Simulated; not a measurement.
# Ge2O8Cd2Li4, PBE: a self-consistent calculation at fixed positions

Program: an electronic-structure code (development build), plane waves with its own PAW datasets. The cell matches entry 1530192 of the Crystallography Open Database, at 1.001 times its volume per atom.

## Input

Lengths are in Å, energies in eV and positions fractional. Keys for the starting density, mixing and convergence are left out.

```yaml
crystal:
  lattice:
    - [6.643097, 0.0, 0.0]
    - [0.0, 5.472551, 0.0]
    - [0.0, 0.0, 5.132393]
  atoms:
    - { symbol: Ge, position: [0.5, 0.187, 0.001] }
    - { symbol: Ge, position: [0.0, 0.813, 0.501] }
    - { symbol: O, position: [0.5, 0.194, 0.38] }
    - { symbol: O, position: [0.0, 0.806, 0.88] }
    - { symbol: O, position: [0.286, 0.34, 0.893] }
    - { symbol: O, position: [0.214, 0.66, 0.393] }
    - { symbol: O, position: [0.714, 0.34, 0.893] }
    - { symbol: O, position: [0.786, 0.66, 0.393] }
    - { symbol: Cd, position: [0.0, 0.179, 0.0] }
    - { symbol: Cd, position: [0.5, 0.821, 0.5] }
    - { symbol: Li, position: [0.259, 0.333, 0.51] }
    - { symbol: Li, position: [0.241, 0.667, 0.01] }
    - { symbol: Li, position: [0.741, 0.333, 0.51] }
    - { symbol: Li, position: [0.759, 0.667, 0.01] }
    - { symbol: O, position: [0.0, 0.16, 0.441] }
    - { symbol: O, position: [0.5, 0.84, 0.941] }
kpoints:
  mp_grid: { grid: [3, 4, 4], shift: [0.0, 0.5, 0.0] }
magnetization:
  spin_polarized: false
scf:
  occupations: { method: fermi_dirac }
  lower_state_search: "off"
hamiltonian:
  pseudopotentials: { kind: paw }
  xc: pbe
basis:
  ecutwfc: 420
```

## Result

- Free energy: -30464.5814 eV per cell, -1904.0363 eV per atom (its zero depends on the PAW datasets)
- Energy extrapolated to zero smearing: -30464.5814 eV per cell
- Valence electrons: 128
- k-points at the start of the run: 12
- Spin: not polarised

Electrons near each atom are the smooth valence density's integral over a sphere (radii in Å: Ge 1.40, O 0.95, Cd 1.40, Li 1.40). The spheres may overlap, only waves up to 11 Å⁻¹ are summed, and the values aren't ionic charges.

| Atom | Electrons |
|---|---|
| Ge 1 | 14.35 |
| Ge 2 | 14.35 |
| O 3 | 5.69 |
| O 4 | 5.69 |
| O 5 | 5.77 |
| O 6 | 5.77 |
| O 7 | 5.77 |
| O 8 | 5.77 |
| Cd 9 | 18.85 |
| Cd 10 | 18.85 |
| Li 11 | 3.83 |
| Li 12 | 3.83 |
| Li 13 | 3.83 |
| Li 14 | 3.83 |
| O 15 | 5.63 |
| O 16 | 5.63 |

Long-wave Fourier components of the smooth valence density, as its integral over the cell times exp(-iG·r), in electrons:

| h k l | d, Å | Re | Im |
|---|---|---|---|
| 0 1 0 | 5.473 | 17.2 | 0.00 |
| 1 1 0 | 4.224 | 0.00 | -2.99 |
| 1 -1 0 | 4.224 | 0.00 | 2.99 |
| 1 0 1 | 4.061 | 4.41 | 0.58 |
| 1 0 -1 | 4.061 | 4.41 | -0.58 |
| 0 1 1 | 3.744 | 1.33 | -38.0 |
| 0 1 -1 | 3.744 | -1.33 | -38.0 |
| 2 0 0 | 3.321 | 42.4 | 0.00 |
| 1 1 1 | 3.261 | 3.80 | 1.95 |
| 1 1 -1 | 3.261 | 3.80 | -1.95 |
| 1 -1 1 | 3.261 | 3.80 | 1.95 |
| 1 -1 -1 | 3.261 | 3.80 | -1.95 |
| 2 1 0 | 2.840 | 38.1 | 0.00 |
| 2 -1 0 | 2.840 | 38.1 | 0.00 |

This state isn't known to be the ground state.
